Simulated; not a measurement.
# Br2Rb2Te8, r2SCAN with spin-orbit coupling: a self-consistent calculation at fixed positions

Program: an electronic-structure code (development build), plane waves with its own PAW datasets. The cell is a known structure type with other elements put in, then strained and with its atoms displaced. It was generated, and needn't be a real material.

## Input

Lengths are in Å, energies in eV and positions fractional. Keys for the starting density, mixing and convergence are left out.

```yaml
crystal:
  lattice:
    - [0.032171, 7.510862, 0.045918]
    - [7.564576, 0.032171, 0.011181]
    - [3.788197, 3.729726, -6.88696]
  atoms:
    - { symbol: Br, position: [0.484942, 0.93195, 0.039134] }
    - { symbol: Br, position: [0.013709, 0.49058, 0.003235] }
    - { symbol: Rb, position: [0.275091, 0.257471, 0.512204] }
    - { symbol: Rb, position: [0.777347, 0.694016, 0.533841] }
    - { symbol: Te, position: [0.765967, 0.291469, 0.771815] }
    - { symbol: Te, position: [0.270962, 0.427172, 0.821461] }
    - { symbol: Te, position: [0.488119, 0.953445, 0.781416] }
    - { symbol: Te, position: [0.008774, 0.757131, 0.771352] }
    - { symbol: Te, position: [0.758374, 0.545455, 0.198253] }
    - { symbol: Te, position: [0.215287, 0.712155, 0.264504] }
    - { symbol: Te, position: [0.029181, 0.240142, 0.209007] }
    - { symbol: Te, position: [0.541408, 0.043456, 0.232447] }
kpoints:
  mp_grid: { grid: [3, 3, 3], shift: [0.0, 0.0, 0.0] }
magnetization:
  noncollinear: true
  spin_orbit: true
scf:
  occupations: { method: fermi_dirac, width: 0.0157 }
hamiltonian:
  pseudopotentials: { kind: paw_fr }
  xc: r2scan
basis:
  ecutwfc: 500
```

## Result

- Free energy: -67970.7727 eV per cell, -5664.2311 eV per atom (its zero depends on the PAW datasets)
- Energy extrapolated to zero smearing: -67970.7707 eV per cell
- Valence electrons: 160
- k-points at the start of the run: 14
- Spin: spinor wavefunctions, with every site's spin moment under 0.01 μB

Electrons near each atom are the smooth valence density's integral over a sphere (radii in Å: Br 1.40, Rb 1.40, Te 1.40). The spheres may overlap, only waves up to 11 Å⁻¹ are summed, and the values aren't ionic charges.

| Atom | Electrons |
|---|---|
| Br 1 | 7.14 |
| Br 2 | 8.23 |
| Rb 3 | 7.52 |
| Rb 4 | 7.60 |
| Te 5 | 14.14 |
| Te 6 | 14.55 |
| Te 7 | 14.36 |
| Te 8 | 14.46 |
| Te 9 | 14.51 |
| Te 10 | 14.49 |
| Te 11 | 14.71 |
| Te 12 | 14.14 |

Long-wave Fourier components of the smooth valence density, as its integral over the cell times exp(-iG·r), in electrons:

| h k l | d, Å | Re | Im |
|---|---|---|---|
| 0 0 1 | 6.915 | 17.8 | 0.08 |
| 0 1 0 | 6.645 | -7.97 | -0.30 |
| 1 0 0 | 6.634 | 3.74 | -1.40 |
| 0 1 1 | 6.628 | -2.42 | -4.35 |
| 1 0 1 | 6.567 | 0.67 | -2.00 |
| 1 1 1 | 5.352 | -30.1 | -1.87 |
| 1 -1 0 | 5.307 | -36.0 | -3.19 |
| 1 1 0 | 4.255 | -26.9 | 1.11 |
| 1 -1 -1 | 4.223 | -21.8 | 3.97 |
| 1 1 2 | 4.211 | -36.3 | 4.73 |
| 1 -1 1 | 4.197 | -14.7 | 11.2 |
| 1 0 -1 | 3.950 | 0.31 | 2.28 |
| 0 1 -1 | 3.942 | -3.60 | -2.27 |
| 0 1 2 | 3.932 | -5.69 | -2.06 |

This state isn't known to be the ground state.
